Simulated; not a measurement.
# Ta2F6, PBE: a self-consistent calculation at fixed positions

Program: an electronic-structure code (development build), plane waves with its own PAW datasets. The cell is a slab in vacuum. It was generated, and needn't be a real material.

## Input

Lengths are in Å, energies in eV and positions fractional. Keys for the starting density, mixing and convergence are left out.

```yaml
crystal:
  lattice:
    - [3.833004, 0.0, 0.0]
    - [0.001471, 5.665923, 0.0]
    - [0.0, 0.0, 18.102722]
  atoms:
    - { symbol: Ta, position: [0.974662, 0.386576, 0.117927] }
    - { symbol: Ta, position: [0.966176, 0.948054, 0.266715] }
    - { symbol: F, position: [0.024017, 0.622964, 0.037959] }
    - { symbol: F, position: [0.94961, 0.137037, 0.188736] }
    - { symbol: F, position: [0.98469, 0.145852, 0.03558] }
    - { symbol: F, position: [0.983322, 0.627189, 0.184437] }
    - { symbol: F, position: [0.444813, 0.394074, 0.115244] }
    - { symbol: F, position: [0.484383, 0.906768, 0.263915] }
kpoints:
  mp_grid: { grid: [5, 3, 1], shift: [0.0, 0.0, 0.0] }
magnetization:
  spin_polarized: false
scf:
  occupations: { method: fermi_dirac }
  lower_state_search: "off"
hamiltonian:
  pseudopotentials: { kind: paw }
  xc: pbe
basis:
  ecutwfc: 420
```

## Result

- Free energy: -24712.1407 eV per cell, -3089.0176 eV per atom (its zero depends on the PAW datasets)
- Energy extrapolated to zero smearing: -24712.0121 eV per cell
- Valence electrons: 68
- k-points at the start of the run: 8
- Spin: not polarised

Electrons near each atom are the smooth valence density's integral over a sphere (radii in Å: Ta 1.40, F 0.96). The spheres may overlap, only waves up to 11 Å⁻¹ are summed, and the values aren't ionic charges.

| Atom | Electrons |
|---|---|
| Ta 1 | 12.35 |
| Ta 2 | 11.92 |
| F 3 | 6.67 |
| F 4 | 6.95 |
| F 5 | 6.65 |
| F 6 | 6.82 |
| F 7 | 6.89 |
| F 8 | 6.84 |

Long-wave Fourier components of the smooth valence density, as its integral over the cell times exp(-iG·r), in electrons:

| h k l | d, Å | Re | Im |
|---|---|---|---|
| 0 0 1 | 18.103 | 31.6 | -48.5 |
| 0 0 2 | 9.051 | -13.4 | -30.4 |
| 0 0 3 | 6.034 | -6.80 | -0.97 |
| 0 1 0 | 5.666 | 1.36 | -4.73 |
| 0 1 1 | 5.407 | -12.4 | -14.8 |
| 0 1 -1 | 5.407 | -11.0 | -2.93 |
| 0 1 2 | 4.803 | -26.7 | 7.99 |
| 0 1 -2 | 4.803 | -4.54 | -23.2 |
| 0 0 4 | 4.526 | 6.74 | -6.70 |
| 0 1 3 | 4.130 | -2.65 | 29.0 |
| 0 1 -3 | 4.130 | 23.8 | -15.9 |
| 1 0 0 | 3.833 | 28.3 | 2.56 |
| 1 0 1 | 3.750 | 20.3 | -17.2 |
| 1 0 -1 | 3.750 | 14.6 | 17.0 |

This state isn't known to be the ground state.
